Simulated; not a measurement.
# K2La2Ti2O8, BLYP: a self-consistent calculation at fixed positions

Program: an electronic-structure code (development build), plane waves with its own PAW datasets. The cell matches entry 2229871 of the Crystallography Open Database, at 1.038 times its volume per atom.

## Input

Lengths are in Å, energies in eV and positions fractional. Keys for the starting density, mixing and convergence are left out.

```yaml
crystal:
  lattice:
    - [3.890112, 0.0, 0.0]
    - [0.0, 3.890112, 0.0]
    - [0.0, 0.0, 13.639772]
  atoms:
    - { symbol: K, position: [0.25, 0.25, 0.595] }
    - { symbol: K, position: [0.75, 0.75, 0.405] }
    - { symbol: La, position: [0.25, 0.25, 0.89446] }
    - { symbol: La, position: [0.75, 0.75, 0.10554] }
    - { symbol: Ti, position: [0.75, 0.75, 0.74203] }
    - { symbol: Ti, position: [0.25, 0.25, 0.25797] }
    - { symbol: O, position: [0.75, 0.25, 0.7723] }
    - { symbol: O, position: [0.25, 0.75, 0.7723] }
    - { symbol: O, position: [0.25, 0.75, 0.2277] }
    - { symbol: O, position: [0.75, 0.25, 0.2277] }
    - { symbol: O, position: [0.25, 0.25, 0.3897] }
    - { symbol: O, position: [0.75, 0.75, 0.6103] }
    - { symbol: O, position: [0.25, 0.25, 0.0681] }
    - { symbol: O, position: [0.75, 0.75, 0.9319] }
kpoints:
  mp_grid: { grid: [5, 5, 2], shift: [0.0, 0.0, 0.5] }
magnetization:
  spin_polarized: false
scf:
  occupations: { method: fermi_dirac }
  lower_state_search: "off"
hamiltonian:
  pseudopotentials: { kind: paw }
  xc: blyp
basis:
  ecutwfc: 420
```

## Result

- Free energy: -25215.2748 eV per cell, -1801.0911 eV per atom (its zero depends on the PAW datasets)
- Energy extrapolated to zero smearing: -25215.2748 eV per cell
- Valence electrons: 112
- k-points at the start of the run: 6
- Spin: not polarised

Electrons near each atom are the smooth valence density's integral over a sphere (radii in Å: K 1.40, La 1.40, Ti 1.40, O 0.95). The spheres may overlap, only waves up to 11 Å⁻¹ are summed, and the values aren't ionic charges.

| Atom | Electrons |
|---|---|
| K 1 | 7.88 |
| K 2 | 7.88 |
| La 3 | 8.19 |
| La 4 | 8.19 |
| Ti 5 | 11.89 |
| Ti 6 | 11.89 |
| O 7 | 5.75 |
| O 8 | 5.75 |
| O 9 | 5.75 |
| O 10 | 5.75 |
| O 11 | 5.66 |
| O 12 | 5.66 |
| O 13 | 5.63 |
| O 14 | 5.63 |

Long-wave Fourier components of the smooth valence density, as its integral over the cell times exp(-iG·r), in electrons:

| h k l | d, Å | Re | Im |
|---|---|---|---|
| 0 0 1 | 13.640 | 5.81 | 0.00 |
| 0 0 2 | 6.820 | -23.5 | 0.00 |
| 0 0 3 | 4.547 | -0.15 | 0.00 |
| 0 1 1 | 3.741 | -13.8 | 0.00 |
| 0 1 -1 | 3.741 | 13.8 | 0.00 |
| 1 0 1 | 3.741 | -13.8 | 0.00 |
| 1 0 -1 | 3.741 | 13.8 | 0.00 |
| 0 0 4 | 3.410 | 4.42 | 0.00 |
| 0 1 2 | 3.379 | 2.82 | 0.00 |
| 0 1 -2 | 3.379 | -2.82 | 0.00 |
| 1 0 2 | 3.379 | 2.82 | 0.00 |
| 1 0 -2 | 3.379 | -2.82 | 0.00 |
| 0 1 3 | 2.956 | 14.4 | 0.00 |
| 0 1 -3 | 2.956 | -14.4 | 0.00 |

This state isn't known to be the ground state.
